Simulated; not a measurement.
# Tl4Pb2Hf2S8, a composed functional: a self-consistent calculation at fixed positions

Program: an electronic-structure code (development build), plane waves with its own PAW datasets. The cell is a slab in vacuum. It was generated, and needn't be a real material.

## Input

Lengths are in Å, energies in eV and positions fractional. Keys for the starting density, mixing and convergence are left out.

```yaml
crystal:
  lattice:
    - [6.909304, 0.0, 0.0]
    - [-0.064489, 8.167812, 0.0]
    - [0.0, 0.0, 22.45154486]
  atoms:
    - { symbol: Tl, position: [0.084745, 0.192527, 0.62058599] }
    - { symbol: Tl, position: [0.046151, 0.680025, 0.6214069] }
    - { symbol: Tl, position: [0.552088, 0.945066, 0.61931047] }
    - { symbol: Tl, position: [0.58159, 0.431835, 0.61857939] }
    - { symbol: Pb, position: [0.8903, 0.4354, 0.45384376] }
    - { symbol: Pb, position: [0.367955, 0.194155, 0.4518906] }
    - { symbol: Hf, position: [0.87759, 0.941894, 0.45351229] }
    - { symbol: Hf, position: [0.384495, 0.699156, 0.45480794] }
    - { symbol: S, position: [0.199716, 0.922459, 0.52080241] }
    - { symbol: S, position: [0.570161, 0.929247, 0.38993952] }
    - { symbol: S, position: [0.057994, 0.719655, 0.38872829] }
    - { symbol: S, position: [0.700042, 0.704792, 0.51903745] }
    - { symbol: S, position: [0.75279, 0.165618, 0.52849189] }
    - { symbol: S, position: [0.020144, 0.161325, 0.38217182] }
    - { symbol: S, position: [0.508202, 0.486388, 0.3785931] }
    - { symbol: S, position: [0.244245, 0.479794, 0.52474357] }
kpoints:
  mp_grid: { grid: [3, 3, 1], shift: [0.0, 0.0, 0.0] }
magnetization:
  spin_polarized: false
scf:
  occupations: { method: gaussian, width: 0.252 }
  lower_state_search: "off"
hamiltonian:
  pseudopotentials: { kind: paw }
  xc: { exchange: r2scan, correlation: pbe }
efield:
  axis: 3
  dipole_correction: true
basis:
  ecutwfc: 500
```

## Result

- Free energy: -108386.2124 eV per cell, -6774.1383 eV per atom (its zero depends on the PAW datasets)
- Energy extrapolated to zero smearing: -108386.1541 eV per cell
- Valence electrons: 180
- k-points at the start of the run: 5
- Spin: not polarised

Electrons near each atom are the smooth valence density's integral over a sphere (radii in Å: Tl 1.40, Pb 1.40, Hf 1.40, S 1.32). The spheres may overlap, only waves up to 11 Å⁻¹ are summed, and the values aren't ionic charges.

| Atom | Electrons |
|---|---|
| Tl 1 | 11.11 |
| Tl 2 | 11.12 |
| Tl 3 | 11.12 |
| Tl 4 | 11.11 |
| Pb 5 | 11.81 |
| Pb 6 | 11.81 |
| Hf 7 | 23.69 |
| Hf 8 | 23.69 |
| S 9 | 5.34 |
| S 10 | 5.30 |
| S 11 | 5.25 |
| S 12 | 5.35 |
| S 13 | 5.29 |
| S 14 | 5.22 |
| S 15 | 5.16 |
| S 16 | 5.32 |

Long-wave Fourier components of the smooth valence density, as its integral over the cell times exp(-iG·r), in electrons:

| h k l | d, Å | Re | Im |
|---|---|---|---|
| 0 0 1 | 22.451 | -154 | -0.10 |
| 0 0 2 | 11.226 | 91.5 | 9.07 |
| 0 1 0 | 8.168 | 9.25 | 18.6 |
| 0 1 1 | 7.676 | -2.57 | -21.0 |
| 0 1 -1 | 7.676 | -15.0 | -14.6 |
| 0 0 3 | 7.484 | -24.6 | -28.4 |
| 1 0 0 | 6.909 | 0.87 | -0.28 |
| 0 1 2 | 6.605 | -3.65 | 21.3 |
| 0 1 -2 | 6.605 | 18.6 | 9.67 |
| 1 0 1 | 6.604 | -0.94 | 0.31 |
| 1 0 -1 | 6.604 | -0.40 | 0.15 |
| 1 0 2 | 5.884 | 0.77 | 0.10 |
| 1 0 -2 | 5.884 | -0.29 | -0.40 |
| 0 0 4 | 5.613 | -17.4 | 50.7 |

This state isn't known to be the ground state.
